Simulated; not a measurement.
# Tb2N2, r2SCAN: a self-consistent calculation at fixed positions

Program: an electronic-structure code (development build), plane waves with its own PAW datasets. The cell is a known structure type with other elements put in, at an estimated volume. It was generated, and needn't be a real material.

## Input

Lengths are in Å, energies in eV and positions fractional. Keys for the starting density, mixing and convergence are left out.

```yaml
crystal:
  lattice:
    - [4.94870045, 2.47435022, 2.47435022]
    - [2.47435022, 4.94870045, 2.47435022]
    - [2.47435022, 2.47435022, 4.94870045]
  atoms:
    - { symbol: Tb, position: [0.0, 0.0, 0.0], spin: 6.0 }
    - { symbol: Tb, position: [0.5, 0.5, 0.5], spin: 6.0 }
    - { symbol: "N", position: [0.25, 0.25, 0.25] }
    - { symbol: "N", position: [0.75, 0.75, 0.75] }
kpoints:
  mp_grid: { grid: [6, 6, 6], shift: [0.0, 0.0, 0.0] }
magnetization:
  spin_polarized: true
scf:
  occupations: { method: gaussian, width: 0.0212 }
hamiltonian:
  pseudopotentials: { kind: paw }
  xc: r2scan
basis:
  ecutwfc: 500
```

## Result

- Free energy: -20691.1581 eV per cell, -5172.7895 eV per atom (its zero depends on the PAW datasets)
- Energy extrapolated to zero smearing: -20691.1574 eV per cell
- Valence electrons: 48
- k-points at the start of the run: 32
- Spin: collinear
- Total spin moment of the cell: about 12.1 μB

Electrons near each atom are the smooth valence density's integral over a sphere (radii in Å: Tb 1.40, N 1.02). The spheres may overlap, only waves up to 11 Å⁻¹ are summed, and the values aren't ionic charges. The spin moments are the program's own, from other spheres that don't overlap.

| Atom | Electrons | Spin moment, μB |
|---|---|---|
| Tb 1 | 16.82 | 6.00 |
| Tb 2 | 16.82 | 6.00 |
| N 3 | 4.86 | -0.05 |
| N 4 | 4.86 | -0.05 |

Long-wave Fourier components of the smooth valence density, as its integral over the cell times exp(-iG·r), in electrons:

| h k l | d, Å | Re | Im |
|---|---|---|---|
| 1 0 1 | 2.857 | 15.4 | 0.00 |
| 1 1 0 | 2.857 | 15.4 | 0.00 |
| 0 1 1 | 2.857 | 15.4 | 0.00 |
| 2 2 2 | 2.857 | 15.4 | 0.00 |
| 2 1 1 | 2.474 | 25.3 | 0.00 |
| 1 2 1 | 2.474 | 25.3 | 0.00 |
| 1 1 2 | 2.474 | 25.3 | 0.00 |
| 1 0 -1 | 1.750 | 15.4 | 0.00 |
| 1 -1 0 | 1.750 | 15.4 | 0.00 |
| 0 1 -1 | 1.750 | 15.4 | 0.00 |
| 3 2 3 | 1.750 | 15.4 | 0.00 |
| 3 3 2 | 1.750 | 15.4 | 0.00 |
| 2 3 3 | 1.750 | 15.4 | 0.00 |
| 0 0 2 | 1.492 | 7.22 | 0.00 |

This state isn't known to be the ground state. An open f shell has many self-consistent states, and a run often ends in a higher one.
